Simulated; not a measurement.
# BrPd, a composed functional: a self-consistent calculation at fixed positions

Program: an electronic-structure code (development build), plane waves with its own PAW datasets. The cell is a known structure type with other elements put in, at an estimated volume. It was generated, and needn't be a real material.

## Input

Lengths are in Å, energies in eV and positions fractional. Keys for the starting density, mixing and convergence are left out.

```yaml
crystal:
  lattice:
    - [3.531573, 0.0, 0.0]
    - [0.0, 3.531573, 0.0]
    - [0.0, 0.0, 3.531573]
  atoms:
    - { symbol: Br, position: [0.0, 0.0, 0.0] }
    - { symbol: Pd, position: [0.5, 0.5, 0.5] }
kpoints:
  mp_grid: { grid: [3, 3, 3], shift: [0, 0, 0] }
magnetization:
  spin_polarized: false
scf:
  occupations: { method: fermi_dirac }
hamiltonian:
  pseudopotentials: { kind: paw }
  xc: { preset: r2scan0, exx: 0.325 }
basis:
  ecutwfc: 500
```

## Result

The hybrid ran on the mesh above. Its free energy and density were then corrected to a 5×5×5 mesh, by adding the change that an r2SCAN run showed between the two meshes.

- Free energy: -9775.4945 eV per cell, -4887.7473 eV per atom (its zero depends on the PAW datasets)
- Valence electrons: 25
- k-points at the start of the run: 4
- Spin: not polarised

Electrons near each atom are the smooth valence density's integral over a sphere (radii in Å: Br 1.40, Pd 1.40). The spheres may overlap, only waves up to 11 Å⁻¹ are summed, and the values aren't ionic charges.

| Atom | Electrons |
|---|---|
| Br 1 | 5.94 |
| Pd 2 | 16.92 |

Long-wave Fourier components of the smooth valence density, as its integral over the cell times exp(-iG·r), in electrons:

| h k l | d, Å | Re | Im |
|---|---|---|---|
| 0 0 1 | 3.532 | -9.44 | 0.00 |
| 0 1 0 | 3.532 | -9.44 | 0.00 |
| 1 0 0 | 3.532 | -9.44 | 0.00 |
| 0 1 1 | 2.497 | 11.8 | 0.00 |
| 0 1 -1 | 2.497 | 11.8 | 0.00 |
| 1 0 1 | 2.497 | 11.8 | 0.00 |
| 1 0 -1 | 2.497 | 11.8 | 0.00 |
| 1 1 0 | 2.497 | 11.8 | 0.00 |
| 1 -1 0 | 2.497 | 11.8 | 0.00 |
| 1 1 1 | 2.039 | -6.94 | 0.00 |
| 1 1 -1 | 2.039 | -6.94 | 0.00 |
| 1 -1 1 | 2.039 | -6.94 | 0.00 |
| 1 -1 -1 | 2.039 | -6.94 | 0.00 |
| 0 0 2 | 1.766 | 6.39 | 0.00 |

A later search on this cell and these settings reached a state 56 meV per atom lower, so the state above isn't the ground state.
